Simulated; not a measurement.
# K4H4O4, r2SCAN: a self-consistent calculation at fixed positions

Program: an electronic-structure code (development build), plane waves with its own PAW datasets. The cell is strained, with displaced atoms. It was generated, and needn't be a real material.

## Input

Lengths are in Å, energies in eV and positions fractional. Keys for the starting density, mixing and convergence are left out.

```yaml
crystal:
  lattice:
    - [6.095477, -0.012291, 0.048985]
    - [-0.008208, 4.111259, 0.009648]
    - [-2.714146, 0.023312, 7.051356]
  atoms:
    - { symbol: K, position: [0.77753, 0.236238, 0.052969] }
    - { symbol: K, position: [0.743791, 0.745223, 0.451594] }
    - { symbol: K, position: [0.222587, 0.739934, 0.932101] }
    - { symbol: K, position: [0.269416, 0.235228, 0.562877] }
    - { symbol: H, position: [0.308305, 0.14373, 0.240106] }
    - { symbol: H, position: [0.197983, 0.635177, 0.261477] }
    - { symbol: H, position: [0.698952, 0.837701, 0.759969] }
    - { symbol: H, position: [0.818931, 0.360789, 0.737411] }
    - { symbol: O, position: [0.453998, 0.256254, 0.209633] }
    - { symbol: O, position: [0.041101, 0.767136, 0.274006] }
    - { symbol: O, position: [0.540294, 0.736543, 0.791598] }
    - { symbol: O, position: [0.941881, 0.254568, 0.707902] }
kpoints:
  mp_grid: { grid: [3, 5, 3], shift: [0.0, 0.0, 0.5] }
magnetization:
  spin_polarized: false
scf:
  occupations: { method: fermi_dirac }
  lower_state_search: "off"
hamiltonian:
  pseudopotentials: { kind: paw }
  xc: r2scan
basis:
  ecutwfc: 500
```

## Result

- Free energy: -8513.2951 eV per cell, -709.4413 eV per atom (its zero depends on the PAW datasets)
- Energy extrapolated to zero smearing: -8513.2951 eV per cell
- Valence electrons: 64
- k-points at the start of the run: 23
- Spin: not polarised

Electrons near each atom are the smooth valence density's integral over a sphere (radii in Å: K 1.40, H 0.66, O 0.95). The spheres may overlap, only waves up to 11 Å⁻¹ are summed, and the values aren't ionic charges.

| Atom | Electrons |
|---|---|
| K 1 | 7.86 |
| K 2 | 7.86 |
| K 3 | 7.87 |
| K 4 | 7.86 |
| H 5 | 0.81 |
| H 6 | 0.75 |
| H 7 | 0.73 |
| H 8 | 1.09 |
| O 9 | 5.68 |
| O 10 | 5.66 |
| O 11 | 5.65 |
| O 12 | 5.82 |

Long-wave Fourier components of the smooth valence density, as the integral over the cell of the density times exp(-iG·r), in electrons:

| h k l | d, Å | Re | Im |
|---|---|---|---|
| 0 0 1 | 7.073 | 0.41 | 1.16 |
| 1 0 0 | 5.706 | 1.23 | 0.43 |
| 1 0 -1 | 5.482 | -2.66 | 0.00 |
| 0 1 0 | 4.111 | 0.20 | -0.01 |
| 1 0 1 | 3.831 | -1.46 | -0.69 |
| 1 0 -2 | 3.632 | 0.03 | 1.87 |
| 0 1 1 | 3.562 | -0.52 | -0.78 |
| 0 1 -1 | 3.547 | 0.01 | 1.20 |
| 0 0 2 | 3.536 | -3.12 | -1.02 |
| 1 -1 0 | 3.339 | 0.19 | -0.62 |
| 1 1 0 | 3.332 | 0.56 | 0.38 |
| 1 -1 -1 | 3.298 | -1.10 | 2.48 |
| 1 1 -1 | 3.280 | 0.90 | 1.28 |
| 2 0 -1 | 3.043 | 1.04 | 0.11 |

This state isn't known to be the ground state.
